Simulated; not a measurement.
# IrLa2In8, RPBE: a self-consistent calculation at fixed positions

Program: an electronic-structure code (development build), plane waves with its own PAW datasets. The cell matches entry 4000240 of the Crystallography Open Database, at 0.993 times its volume per atom.

## Input

Lengths are in Å, energies in eV and positions fractional. Keys for the starting density, mixing and convergence are left out.

```yaml
crystal:
  lattice:
    - [4.694605, 0.0, 0.0]
    - [0.0, 4.694605, 0.0]
    - [0.0, 0.0, 12.282187]
  atoms:
    - { symbol: Ir, position: [0.0, 0.0, 0.5] }
    - { symbol: La, position: [0.0, 0.0, 0.80526] }
    - { symbol: La, position: [0.0, 0.0, 0.19474] }
    - { symbol: In, position: [0.5, 0.0, 0.0] }
    - { symbol: In, position: [0.0, 0.5, 0.0] }
    - { symbol: In, position: [0.0, 0.5, 0.61836] }
    - { symbol: In, position: [0.5, 0.0, 0.61836] }
    - { symbol: In, position: [0.0, 0.5, 0.38164] }
    - { symbol: In, position: [0.5, 0.0, 0.38164] }
    - { symbol: In, position: [0.5, 0.5, 0.80366] }
    - { symbol: In, position: [0.5, 0.5, 0.19634] }
kpoints:
  mp_grid: { grid: [4, 4, 2], shift: [0.5, 0.5, 0.5] }
magnetization:
  spin_polarized: false
scf:
  occupations: { method: fermi_dirac }
  lower_state_search: "off"
hamiltonian:
  pseudopotentials: { kind: paw }
  xc: rpbe
basis:
  ecutwfc: 420
```

## Result

- Free energy: -69322.8004 eV per cell, -6302.0728 eV per atom (its zero depends on the PAW datasets)
- Energy extrapolated to zero smearing: -69322.7354 eV per cell
- Valence electrons: 143
- k-points at the start of the run: 3
- Spin: not polarised

Electrons near each atom are the smooth valence density's integral over a sphere (radii in Å: Ir 1.40, La 1.40, In 1.40). The spheres may overlap, only waves up to 11 Å⁻¹ are summed, and the values aren't ionic charges.

| Atom | Electrons |
|---|---|
| Ir 1 | 16.02 |
| La 2 | 8.30 |
| La 3 | 8.30 |
| In 4 | 11.44 |
| In 5 | 11.44 |
| In 6 | 11.54 |
| In 7 | 11.54 |
| In 8 | 11.54 |
| In 9 | 11.54 |
| In 10 | 11.47 |
| In 11 | 11.47 |

Long-wave Fourier components of the smooth valence density, as its integral over the cell times exp(-iG·r), in electrons:

| h k l | d, Å | Re | Im |
|---|---|---|---|
| 0 0 1 | 12.282 | -13.0 | 0.00 |
| 0 0 2 | 6.141 | 10.6 | 0.00 |
| 0 1 0 | 4.695 | 7.43 | 0.00 |
| 1 0 0 | 4.695 | 7.43 | 0.00 |
| 0 1 1 | 4.385 | -15.2 | 0.00 |
| 0 1 -1 | 4.385 | -15.2 | 0.00 |
| 1 0 1 | 4.385 | -15.2 | 0.00 |
| 1 0 -1 | 4.385 | -15.2 | 0.00 |
| 0 0 3 | 4.094 | 2.70 | 0.00 |
| 0 1 2 | 3.730 | 17.6 | 0.00 |
| 0 1 -2 | 3.730 | 17.6 | 0.00 |
| 1 0 2 | 3.730 | 17.6 | 0.00 |
| 1 0 -2 | 3.730 | 17.6 | 0.00 |
| 1 1 0 | 3.320 | -12.7 | 0.00 |

This state isn't known to be the ground state.
